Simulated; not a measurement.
# Cu2Al2S4, PBE: a self-consistent calculation at fixed positions

Program: an electronic-structure code (development build), plane waves with its own PAW datasets. The cell matches entry 9009930 of the Crystallography Open Database, at 1.043 times its volume per atom.

## Input

Lengths are in Å, energies in eV and positions fractional. Keys for the starting density, mixing and convergence are left out.

```yaml
crystal:
  lattice:
    - [0.0, 5.408694, 0.0]
    - [5.408694, 0.0, 0.0]
    - [2.704347, 2.704347, -5.295522]
  atoms:
    - { symbol: Cu, position: [0.0, 0.0, 0.0], spin: 1, spin_axis: [0.67649, 0.05744, -0.73421] }
    - { symbol: Cu, position: [0.75, 0.25, 0.5], spin: 1, spin_axis: [0.46833, -0.64918, -0.59935] }
    - { symbol: Al, position: [0.5, 0.5, 0.0] }
    - { symbol: Al, position: [0.25, 0.75, 0.5] }
    - { symbol: S, position: [0.375, 0.393, 0.75] }
    - { symbol: S, position: [0.607, 0.125, 0.25] }
    - { symbol: S, position: [0.875, 0.857, 0.75] }
    - { symbol: S, position: [0.143, 0.625, 0.25] }
kpoints:
  mp_grid: { grid: [4, 4, 4], shift: [0.0, 0.0, 0.0] }
magnetization:
  noncollinear: true
  spin_orbit: false
scf:
  occupations: { method: cold, width: 0.073 }
hamiltonian:
  pseudopotentials: { kind: paw }
  xc: pbe
basis:
  ecutwfc: 420
```

## Result

- Free energy: -17940.0415 eV per cell, -2242.5052 eV per atom (its zero depends on the PAW datasets)
- Energy extrapolated to zero smearing: -17940.0415 eV per cell
- Valence electrons: 68
- k-points at the start of the run: 13
- Spin: spinor wavefunctions, with every site's spin moment under 0.01 μB

Electrons near each atom are the smooth valence density's integral over a sphere (radii in Å: Cu 1.40, Al 1.40, S 1.32). The spheres may overlap, only waves up to 11 Å⁻¹ are summed, and the values aren't ionic charges.

| Atom | Electrons |
|---|---|
| Cu 1 | 18.58 |
| Cu 2 | 18.58 |
| Al 3 | 2.47 |
| Al 4 | 2.47 |
| S 5 | 5.52 |
| S 6 | 5.52 |
| S 7 | 5.52 |
| S 8 | 5.52 |

Long-wave Fourier components of the smooth valence density, as its integral over the cell times exp(-iG·r), in electrons:

| h k l | d, Å | Re | Im |
|---|---|---|---|
| 0 1 0 | 4.817 | 14.8 | -14.8 |
| 0 1 1 | 4.817 | 14.8 | 14.8 |
| 1 0 0 | 4.817 | 14.8 | 14.8 |
| 1 0 1 | 4.817 | 14.8 | -14.8 |
| 1 1 0 | 3.100 | 30.6 | 11.1 |
| 1 1 2 | 3.100 | 30.6 | -11.1 |
| 1 -1 1 | 3.100 | 30.6 | 11.1 |
| 1 -1 -1 | 3.100 | 30.6 | -11.1 |
| 0 1 2 | 2.956 | 14.5 | -14.5 |
| 0 1 -1 | 2.956 | 14.5 | 14.5 |
| 1 0 2 | 2.956 | 14.5 | 14.5 |
| 1 0 -1 | 2.956 | 14.5 | -14.5 |
| 0 2 1 | 2.704 | 19.8 | 0.00 |
| 2 0 1 | 2.704 | 19.8 | 0.00 |

This state isn't known to be the ground state.
